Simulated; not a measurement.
# MnN, HSE06: a self-consistent calculation at fixed positions

Program: an electronic-structure code (development build), plane waves with its own PAW datasets. The cell is a known structure type with other elements put in, at an estimated volume. It was generated, and needn't be a real material.

## Input

Lengths are in Å, energies in eV and positions fractional. Keys for the starting density, mixing and convergence are left out.

```yaml
crystal:
  lattice:
    - [0.0, 2.096391, 2.096391]
    - [2.096391, 0.0, 2.096391]
    - [2.096391, 2.096391, 0.0]
  atoms:
    - { symbol: Mn, position: [0.0, 0.0, 0.0], spin: 4.5 }
    - { symbol: "N", position: [0.5, 0.5, 0.5] }
kpoints:
  mp_grid: { grid: [5, 5, 5], shift: [0, 0, 0] }
magnetization:
  spin_polarized: true
scf:
  occupations: { method: fermi_dirac }
hamiltonian:
  pseudopotentials: { kind: paw }
  xc: hse06
basis:
  ecutwfc: 420
```

## Result

The hybrid ran on the mesh above. Its free energy and density were then corrected to a 7×7×7 mesh, by adding the change that a PBE run showed between the two meshes.

- Free energy: -4282.2776 eV per cell, -2141.1388 eV per atom (its zero depends on the PAW datasets)
- Valence electrons: 20
- k-points at the start of the run: 10
- Spin: collinear
- Total spin moment of the cell: about 3.9 μB

Electrons near each atom are the smooth valence density's integral over a sphere (radii in Å: Mn 1.40, N 1.02). The spheres may overlap, only waves up to 11 Å⁻¹ are summed, and the values aren't ionic charges. The spin moments are the program's own, from other spheres that don't overlap.

| Atom | Electrons | Spin moment, μB |
|---|---|---|
| Mn 1 | 14.88 | 3.58 |
| N 2 | 5.01 | -0.07 |

Long-wave Fourier components of the smooth valence density, as its integral over the cell times exp(-iG·r), in electrons:

| h k l | d, Å | Re | Im |
|---|---|---|---|
| 0 0 1 | 2.421 | 6.11 | 0.00 |
| 0 1 0 | 2.421 | 6.11 | 0.00 |
| 1 0 0 | 2.421 | 6.11 | 0.00 |
| 1 1 1 | 2.421 | 6.11 | 0.00 |
| 0 1 1 | 2.096 | 10.1 | 0.00 |
| 1 0 1 | 2.096 | 10.1 | 0.00 |
| 1 1 0 | 2.096 | 10.1 | 0.00 |
| 1 2 1 | 1.482 | 6.11 | 0.00 |
| 2 1 1 | 1.482 | 6.11 | 0.00 |
| 0 1 -1 | 1.482 | 6.11 | 0.00 |
| 1 0 -1 | 1.482 | 6.11 | 0.00 |
| 1 1 2 | 1.482 | 6.11 | 0.00 |
| 1 -1 0 | 1.482 | 6.11 | 0.00 |
| 0 1 2 | 1.264 | 3.31 | 0.00 |

This state isn't known to be the ground state.
